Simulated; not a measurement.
# Cu2GeZnS4, a composed functional: a self-consistent calculation at fixed positions

Program: an electronic-structure code (development build), plane waves with its own PAW datasets. The cell is a known structure type with other elements put in, at an estimated volume. It was generated, and needn't be a real material.

## Input

Lengths are in Å, energies in eV and positions fractional. Keys for the starting density, mixing and convergence are left out.

```yaml
crystal:
  lattice:
    - [0.0, 5.396277, 0.0]
    - [5.396277, 0.0, 0.0]
    - [2.698138, 2.698138, -5.31203]
  atoms:
    - { symbol: Cu, position: [0.25, 0.75, 0.5] }
    - { symbol: Cu, position: [0.75, 0.25, 0.5] }
    - { symbol: Ge, position: [0.5, 0.5, 0.0] }
    - { symbol: Zn, position: [0.0, 0.0, 0.0] }
    - { symbol: S, position: [0.3794, 0.3794, 0.7526] }
    - { symbol: S, position: [0.6206, 0.132, 0.2474] }
    - { symbol: S, position: [0.868, 0.868, 0.7526] }
    - { symbol: S, position: [0.132, 0.6206, 0.2474] }
kpoints:
  mp_grid: { grid: [2, 2, 2], shift: [0, 0, 0] }
magnetization:
  spin_polarized: false
scf:
  occupations: { method: methfessel_paxton, width: 0.1637 }
hamiltonian:
  pseudopotentials: { kind: paw }
  xc: { preset: r2scan0, exx: 0.174 }
basis:
  ecutwfc: 500
```

## Result

The hybrid ran on the mesh above. Its free energy and density were then corrected to a 4×4×4 mesh, by adding the change that an r2SCAN run showed between the two meshes.

- Free energy: -24513.6341 eV per cell, -3064.2043 eV per atom (its zero depends on the PAW datasets)
- Valence electrons: 88
- k-points at the start of the run: 4
- Spin: not polarised

Electrons near each atom are the smooth valence density's integral over a sphere (radii in Å: Cu 1.40, Ge 1.40, Zn 1.40, S 1.32). The spheres may overlap, only waves up to 11 Å⁻¹ are summed, and the values aren't ionic charges.

| Atom | Electrons |
|---|---|
| Cu 1 | 18.75 |
| Cu 2 | 18.75 |
| Ge 3 | 13.18 |
| Zn 4 | 11.42 |
| S 5 | 5.46 |
| S 6 | 5.46 |
| S 7 | 5.46 |
| S 8 | 5.46 |

Long-wave Fourier components of the smooth valence density, as its integral over the cell times exp(-iG·r), in electrons:

| h k l | d, Å | Re | Im |
|---|---|---|---|
| 0 0 1 | 5.312 | -11.8 | 0.00 |
| 0 1 0 | 4.811 | -1.95 | 0.00 |
| 0 1 1 | 4.811 | -1.95 | 0.00 |
| 1 0 0 | 4.811 | -1.95 | 0.00 |
| 1 0 1 | 4.811 | -1.95 | 0.00 |
| 1 1 1 | 3.816 | -12.0 | 0.00 |
| 1 -1 0 | 3.816 | -12.0 | 0.00 |
| 1 1 0 | 3.099 | 47.9 | 11.1 |
| 1 1 2 | 3.099 | 47.9 | -11.1 |
| 1 -1 1 | 3.099 | 47.9 | 11.1 |
| 1 -1 -1 | 3.099 | 47.9 | -11.1 |
| 0 1 2 | 2.961 | -0.77 | 0.00 |
| 0 1 -1 | 2.961 | -0.77 | 0.00 |
| 1 0 2 | 2.961 | -0.77 | 0.00 |

This state isn't known to be the ground state.
